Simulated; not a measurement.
# VF3K, PBE0: a self-consistent calculation at fixed positions

Program: an electronic-structure code (development build), plane waves with its own PAW datasets. The cell is strained, with displaced atoms. It was generated, and needn't be a real material.

## Input

Lengths are in Å, energies in eV and positions fractional. Keys for the starting density, mixing and convergence are left out.

```yaml
crystal:
  lattice:
    - [4.09668, 0.049762, 0.013949]
    - [0.049762, 4.168536, -0.011608]
    - [0.013949, -0.011608, 4.262592]
  atoms:
    - { symbol: V, position: [0.507632, 0.524809, 0.512229], spin: 2.0 }
    - { symbol: F, position: [0.5093, 0.473148, 0.998902] }
    - { symbol: F, position: [0.966211, 0.532079, 0.542846] }
    - { symbol: F, position: [0.483223, 0.975266, 0.515776] }
    - { symbol: K, position: [0.022915, 0.020519, 0.003163] }
kpoints:
  mp_grid: { grid: [3, 3, 3], shift: [0, 0, 0] }
magnetization:
  spin_polarized: true
scf:
  occupations: { method: gaussian, width: 0.0208 }
hamiltonian:
  pseudopotentials: { kind: paw }
  xc: pbe0
basis:
  ecutwfc: 420
```

## Result

The hybrid ran on the mesh above. Its free energy and density were then corrected to a 5×4×4 mesh, by adding the change that a PBE run showed between the two meshes.

- Free energy: -6881.2716 eV per cell, -1376.2543 eV per atom (its zero depends on the PAW datasets)
- Valence electrons: 43
- k-points at the start of the run: 14
- Spin: collinear
- Total spin moment of the cell: about 3.0 μB

Electrons near each atom are the smooth valence density's integral over a sphere (radii in Å: V 1.40, F 0.96, K 1.40). The spheres may overlap, only waves up to 11 Å⁻¹ are summed, and the values aren't ionic charges. The spin moments are the program's own, from other spheres that don't overlap.

| Atom | Electrons | Spin moment, μB |
|---|---|---|
| V 1 | 12.53 | 2.08 |
| F 2 | 6.76 | 0.02 |
| F 3 | 6.80 | 0.03 |
| F 4 | 6.80 | 0.03 |
| K 5 | 7.82 | 0.00 |

Long-wave Fourier components of the smooth valence density, as its integral over the cell times exp(-iG·r), in electrons:

| h k l | d, Å | Re | Im |
|---|---|---|---|
| 0 0 1 | 4.263 | -9.65 | 3.01 |
| 0 1 0 | 4.168 | -9.69 | 1.91 |
| 1 0 0 | 4.096 | -10.0 | 0.59 |
| 0 1 -1 | 2.988 | 8.05 | -3.15 |
| 0 1 1 | 2.972 | 7.03 | -6.48 |
| 1 0 1 | 2.963 | 7.69 | -1.22 |
| 1 1 0 | 2.957 | 7.58 | -3.92 |
| 1 0 -1 | 2.943 | 8.23 | -1.46 |
| 1 -1 0 | 2.887 | 7.90 | -2.34 |
| 1 1 1 | 2.431 | 11.2 | 0.97 |
| 1 1 -1 | 2.429 | 10.7 | 3.47 |
| 1 -1 1 | 2.400 | 11.0 | -1.43 |
| 1 -1 -1 | 2.381 | 10.0 | 0.85 |
| 0 0 2 | 2.131 | 21.7 | -4.07 |

This state isn't known to be the ground state. A hybrid can settle in a wrong state on a partly filled d or f shell, so these values are doubtful.
